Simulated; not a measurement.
# Pb2Ti2O6, r2SCAN: a self-consistent calculation at fixed positions

Program: an electronic-structure code (development build), plane waves with its own PAW datasets. The cell matches entry 2107524 of the Crystallography Open Database, at 0.983 times its volume per atom.

## Input

Lengths are in Å, energies in eV and positions fractional. Keys for the starting density, mixing and convergence are left out.

```yaml
crystal:
  lattice:
    - [3.89888768, 3.89888768, 0.0]
    - [0.0, 3.89888768, 4.07926008]
    - [3.89888768, 0.0, 4.07926008]
  atoms:
    - { symbol: Pb, position: [0.0, 0.0, 0.0] }
    - { symbol: Pb, position: [0.5, 0.5, 0.5] }
    - { symbol: Ti, position: [0.23375, 0.26625, 0.26625] }
    - { symbol: Ti, position: [0.73375, 0.76625, 0.76625] }
    - { symbol: O, position: [0.452, 0.048, 0.048] }
    - { symbol: O, position: [0.952, 0.548, 0.548] }
    - { symbol: O, position: [0.452, 0.548, 0.048] }
    - { symbol: O, position: [0.952, 0.048, 0.548] }
    - { symbol: O, position: [0.452, 0.048, 0.548] }
    - { symbol: O, position: [0.952, 0.548, 0.048] }
kpoints:
  mp_grid: { grid: [4, 4, 4], shift: [0.0, 0.5, 0.5] }
magnetization:
  spin_polarized: true
scf:
  occupations: { method: gaussian, width: 0.0444 }
hamiltonian:
  pseudopotentials: { kind: paw }
  xc: r2scan
basis:
  ecutwfc: 500
```

## Result

- Free energy: -32271.7263 eV per cell, -3227.1726 eV per atom (its zero depends on the PAW datasets)
- Energy extrapolated to zero smearing: -32271.7263 eV per cell
- Valence electrons: 88
- k-points at the start of the run: 11
- Spin: collinear, with every site's spin moment under 0.01 μB

Electrons near each atom are the smooth valence density's integral over a sphere (radii in Å: Pb 1.40, Ti 1.40, O 0.95). The spheres may overlap, only waves up to 11 Å⁻¹ are summed, and the values aren't ionic charges.

| Atom | Electrons |
|---|---|
| Pb 1 | 11.81 |
| Pb 2 | 11.81 |
| Ti 3 | 12.04 |
| Ti 4 | 12.04 |
| O 5 | 5.74 |
| O 6 | 5.74 |
| O 7 | 5.75 |
| O 8 | 5.75 |
| O 9 | 5.75 |
| O 10 | 5.75 |

Long-wave Fourier components of the smooth valence density, as its integral over the cell times exp(-iG·r), in electrons:

| h k l | d, Å | Re | Im |
|---|---|---|---|
| 0 1 1 | 4.079 | -6.55 | 9.30 |
| 1 0 1 | 3.899 | -8.67 | 0.00 |
| 1 1 0 | 3.899 | -8.67 | 0.00 |
| 1 0 -1 | 2.818 | 20.2 | -2.15 |
| 1 1 2 | 2.818 | 20.2 | 2.15 |
| 1 2 1 | 2.818 | 20.2 | 2.15 |
| 1 -1 0 | 2.818 | 20.2 | -2.15 |
| 2 1 1 | 2.757 | 18.4 | 0.00 |
| 0 1 -1 | 2.757 | 18.4 | 0.00 |
| 0 0 2 | 2.284 | 17.6 | -10.1 |
| 0 2 0 | 2.284 | 17.6 | -10.1 |
| 2 0 0 | 2.284 | 17.6 | 10.1 |
| 2 2 2 | 2.284 | 17.6 | -10.1 |
| 0 2 2 | 2.040 | 24.5 | -21.6 |

This state isn't known to be the ground state.
